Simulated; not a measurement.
# Cs2Sm2Ag2Se6, a composed functional +U: a self-consistent calculation at fixed positions

Program: an electronic-structure code (development build), plane waves with its own PAW datasets. The cell is a known structure type with other elements put in, then strained and with its atoms displaced. It was generated, and needn't be a real material.

## Input

Lengths are in Å, energies in eV and positions fractional. Keys for the starting density, mixing and convergence are left out.

```yaml
crystal:
  lattice:
    - [4.27614, -0.026101, 0.024749]
    - [2.186513, -8.03627, 0.098948]
    - [-0.063611, 0.119891, -10.985648]
  atoms:
    - { symbol: Cs, position: [0.670119, 0.530091, 0.769573] }
    - { symbol: Cs, position: [0.203884, 0.471317, 0.266852] }
    - { symbol: Sm, position: [0.001994, 0.006338, 0.999955] }
    - { symbol: Sm, position: [0.070075, 0.993688, 0.490861] }
    - { symbol: Ag, position: [0.449549, 0.08736, 0.74099] }
    - { symbol: Ag, position: [0.4914, 0.899221, 0.23567] }
    - { symbol: Se, position: [0.0681, 0.856434, 0.762969] }
    - { symbol: Se, position: [0.968683, 0.121501, 0.245032] }
    - { symbol: Se, position: [0.306997, 0.257994, 0.969443] }
    - { symbol: Se, position: [0.676733, 0.73488, 0.423344] }
    - { symbol: Se, position: [0.585614, 0.774982, 0.053557] }
    - { symbol: Se, position: [0.396659, 0.199035, 0.526232] }
kpoints:
  mp_grid: { grid: [5, 3, 2], shift: [0.5, 0.0, 0.0] }
magnetization:
  spin_polarized: false
scf:
  occupations: { method: fermi_dirac }
hamiltonian:
  pseudopotentials: { kind: paw }
  xc: { exchange: { slater: 0.54, b88: 0.46 }, correlation: lda }
  hubbard:
    projectors: all-electron-ortho-atomic
    sites: [{ species: Ag, l: d, u_eff: 7.41 }]
basis:
  ecutwfc: 420
```

## Result

- Free energy: -75389.9699 eV per cell, -6282.4975 eV per atom (its zero depends on the PAW datasets)
- Energy extrapolated to zero smearing: -75389.2489 eV per cell
- Valence electrons: 184
- k-points at the start of the run: 16
- Spin: not polarised

Electrons near each atom are the smooth valence density's integral over a sphere (radii in Å: Cs 1.40, Sm 1.40, Ag 1.40, Se 1.40). The spheres may overlap, only waves up to 11 Å⁻¹ are summed, and the values aren't ionic charges.

| Atom | Electrons |
|---|---|
| Cs 1 | 6.71 |
| Cs 2 | 6.72 |
| Sm 3 | 13.69 |
| Sm 4 | 13.73 |
| Ag 5 | 18.06 |
| Ag 6 | 18.45 |
| Se 7 | 15.00 |
| Se 8 | 15.08 |
| Se 9 | 14.96 |
| Se 10 | 15.03 |
| Se 11 | 15.24 |
| Se 12 | 15.17 |

Eigenvalues of the Hubbard occupation matrices (for one spin):

- Ag 5 4d: 0.99 0.99 0.99 0.99 1.00
- Ag 6 4d: 0.97 0.98 0.99 0.99 0.99

Long-wave Fourier components of the smooth valence density, as its integral over the cell times exp(-iG·r), in electrons:

| h k l | d, Å | Re | Im |
|---|---|---|---|
| 0 0 1 | 10.983 | 3.36 | -7.69 |
| 0 1 0 | 8.021 | 68.7 | 3.27 |
| 0 1 -1 | 6.545 | -12.2 | 2.18 |
| 0 1 1 | 6.412 | 11.2 | 0.41 |
| 0 0 2 | 5.492 | -1.87 | 4.43 |
| 0 1 -2 | 4.578 | -2.30 | -0.61 |
| 0 1 2 | 4.486 | -9.41 | -16.6 |
| 1 1 0 | 4.144 | -25.4 | -16.7 |
| 1 0 0 | 4.119 | -16.6 | -15.4 |
| 0 2 0 | 4.011 | -8.39 | -4.31 |
| 1 1 -1 | 3.898 | 28.6 | -7.62 |
| 1 0 -1 | 3.864 | -12.0 | -2.24 |
| 1 1 1 | 3.856 | -22.4 | 0.60 |
| 1 0 1 | 3.850 | 15.5 | -3.41 |

This state isn't known to be the ground state.
